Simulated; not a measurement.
# Cs2Au2Te2, a composed functional: a self-consistent calculation at fixed positions

Program: an electronic-structure code (development build), plane waves with its own PAW datasets. The cell is strained, with displaced atoms. It was generated, and needn't be a real material.

## Input

Lengths are in Å, energies in eV and positions fractional. Keys for the starting density, mixing and convergence are left out.

```yaml
crystal:
  lattice:
    - [6.32042, -0.039351, 0.140592]
    - [-0.03375, 5.185658, 0.076661]
    - [0.162346, 0.103213, 7.308209]
  atoms:
    - { symbol: Cs, position: [0.209564, 0.431668, 0.719607] }
    - { symbol: Cs, position: [0.743218, 0.494239, 0.243924] }
    - { symbol: Au, position: [0.009472, 0.983344, 0.999116] }
    - { symbol: Au, position: [0.495792, 0.968662, 0.997797] }
    - { symbol: Te, position: [0.226524, 0.034086, 0.292682] }
    - { symbol: Te, position: [0.785064, 0.028215, 0.721373] }
kpoints:
  mp_grid: { grid: [3, 4, 3], shift: [0.0, 0.5, 0.0] }
magnetization:
  spin_polarized: false
scf:
  occupations: { method: gaussian, width: 0.2779 }
  lower_state_search: "off"
hamiltonian:
  pseudopotentials: { kind: paw }
  xc:
    exchange: { pbe: { weight: 1.0, kappa: 0.711, mu: 0.2071 } }
    correlation: pbe
basis:
  ecutwfc: 420
```

## Result

- Free energy: -51503.1869 eV per cell, -8583.8645 eV per atom (its zero depends on the PAW datasets)
- Energy extrapolated to zero smearing: -51503.1869 eV per cell
- Valence electrons: 88
- k-points at the start of the run: 18
- Spin: not polarised

Electrons near each atom are the smooth valence density's integral over a sphere (radii in Å: Cs 1.40, Au 1.40, Te 1.40). The spheres may overlap, only waves up to 11 Å⁻¹ are summed, and the values aren't ionic charges.

| Atom | Electrons |
|---|---|
| Cs 1 | 6.71 |
| Cs 2 | 6.69 |
| Au 3 | 17.94 |
| Au 4 | 17.81 |
| Te 5 | 14.15 |
| Te 6 | 14.21 |

Long-wave Fourier components of the smooth valence density, as the integral over the cell of the density times exp(-iG·r), in electrons:

| h k l | d, Å | Re | Im |
|---|---|---|---|
| 0 0 1 | 7.300 | 27.3 | 0.49 |
| 1 0 0 | 6.315 | 6.50 | -1.45 |
| 0 1 0 | 5.184 | 46.0 | -2.95 |
| 1 0 1 | 4.886 | -14.9 | 3.51 |
| 1 0 -1 | 4.674 | 12.2 | -1.37 |
| 0 1 1 | 4.286 | 26.2 | 6.95 |
| 0 1 -1 | 4.169 | 23.0 | 4.64 |
| 1 -1 0 | 4.034 | 5.47 | 0.78 |
| 1 1 0 | 3.980 | 1.48 | -4.40 |
| 0 0 2 | 3.650 | -0.68 | 0.42 |
| 1 1 1 | 3.571 | -26.8 | -0.15 |
| 1 -1 1 | 3.539 | -29.1 | -2.71 |
| 1 -1 -1 | 3.522 | 26.6 | 2.59 |
| 1 1 -1 | 3.422 | 26.2 | -3.89 |

This state isn't known to be the ground state.
